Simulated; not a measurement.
# Mg2Cu4O8, PBE +U: a self-consistent calculation at fixed positions

Program: an electronic-structure code (development build), plane waves with its own PAW datasets. The cell is a known structure type with other elements put in, at an estimated volume. It was generated, and needn't be a real material.

## Input

Lengths are in Å, energies in eV and positions fractional. Keys for the starting density, mixing and convergence are left out.

```yaml
crystal:
  lattice:
    - [0.0, 4.18306285, 4.18306285]
    - [4.18306285, 0.0, 4.18306285]
    - [4.18306285, 4.18306285, 0.0]
  atoms:
    - { symbol: Mg, position: [0.0, 0.0, 0.0] }
    - { symbol: Mg, position: [0.25, 0.25, 0.25] }
    - { symbol: Cu, position: [0.625, 0.625, 0.625] }
    - { symbol: Cu, position: [0.125, 0.625, 0.625] }
    - { symbol: Cu, position: [0.625, 0.625, 0.125] }
    - { symbol: Cu, position: [0.625, 0.125, 0.625] }
    - { symbol: O, position: [0.384, 0.384, 0.384] }
    - { symbol: O, position: [0.402, 0.866, 0.866] }
    - { symbol: O, position: [0.384, 0.384, 0.848] }
    - { symbol: O, position: [0.866, 0.402, 0.866] }
    - { symbol: O, position: [0.848, 0.384, 0.384] }
    - { symbol: O, position: [0.866, 0.866, 0.866] }
    - { symbol: O, position: [0.384, 0.848, 0.384] }
    - { symbol: O, position: [0.866, 0.866, 0.402] }
kpoints:
  mp_grid: { grid: [4, 4, 4], shift: [0.0, 0.0, 0.0] }
magnetization:
  spin_polarized: true
scf:
  occupations: { method: fermi_dirac }
hamiltonian:
  pseudopotentials: { kind: paw }
  xc: pbe
  hubbard:
    projectors: all-electron-ortho-atomic
    sites: [{ species: Cu, l: d, u_eff: 4.91 }]
basis:
  ecutwfc: 420
```

## Result

- Free energy: -34876.7929 eV per cell, -2491.1995 eV per atom (its zero depends on the PAW datasets)
- Energy extrapolated to zero smearing: -34876.7681 eV per cell
- Valence electrons: 144
- k-points at the start of the run: 8
- Spin: collinear
- Total spin moment of the cell: about -7.9 μB

Electrons near each atom are the smooth valence density's integral over a sphere (radii in Å: Mg 1.40, Cu 1.40, O 0.95). The spheres may overlap, only waves up to 11 Å⁻¹ are summed, and the values aren't ionic charges. The spin moments are the program's own, from other spheres that don't overlap.

| Atom | Electrons | Spin moment, μB |
|---|---|---|
| Mg 1 | 9.83 | -0.01 |
| Mg 2 | 9.83 | -0.01 |
| Cu 3 | 19.06 | -0.88 |
| Cu 4 | 19.06 | -0.88 |
| Cu 5 | 19.06 | -0.88 |
| Cu 6 | 19.06 | -0.88 |
| O 7 | 5.64 | -0.48 |
| O 8 | 5.64 | -0.48 |
| O 9 | 5.64 | -0.48 |
| O 10 | 5.64 | -0.48 |
| O 11 | 5.64 | -0.48 |
| O 12 | 5.64 | -0.48 |
| O 13 | 5.64 | -0.48 |
| O 14 | 5.64 | -0.48 |

Long-wave Fourier components of the smooth valence density, as its integral over the cell times exp(-iG·r), in electrons:

| h k l | d, Å | Re | Im |
|---|---|---|---|
| 0 0 1 | 4.830 | -17.9 | 17.9 |
| 0 1 0 | 4.830 | -17.9 | 17.9 |
| 1 0 0 | 4.830 | -17.9 | 17.9 |
| 1 1 1 | 4.830 | -17.9 | -17.9 |
| 0 1 -1 | 2.958 | 14.5 | 0.00 |
| 1 0 -1 | 2.958 | 14.5 | 0.00 |
| 1 1 2 | 2.958 | 14.5 | 0.00 |
| 1 2 1 | 2.958 | 14.5 | 0.00 |
| 1 -1 0 | 2.958 | 14.5 | 0.00 |
| 2 1 1 | 2.958 | 14.5 | 0.00 |
| 0 1 2 | 2.522 | 24.7 | 24.7 |
| 0 2 1 | 2.522 | 24.7 | 24.7 |
| 1 0 2 | 2.522 | 24.7 | 24.7 |
| 1 1 -1 | 2.522 | 24.7 | -24.7 |

This state isn't known to be the ground state.
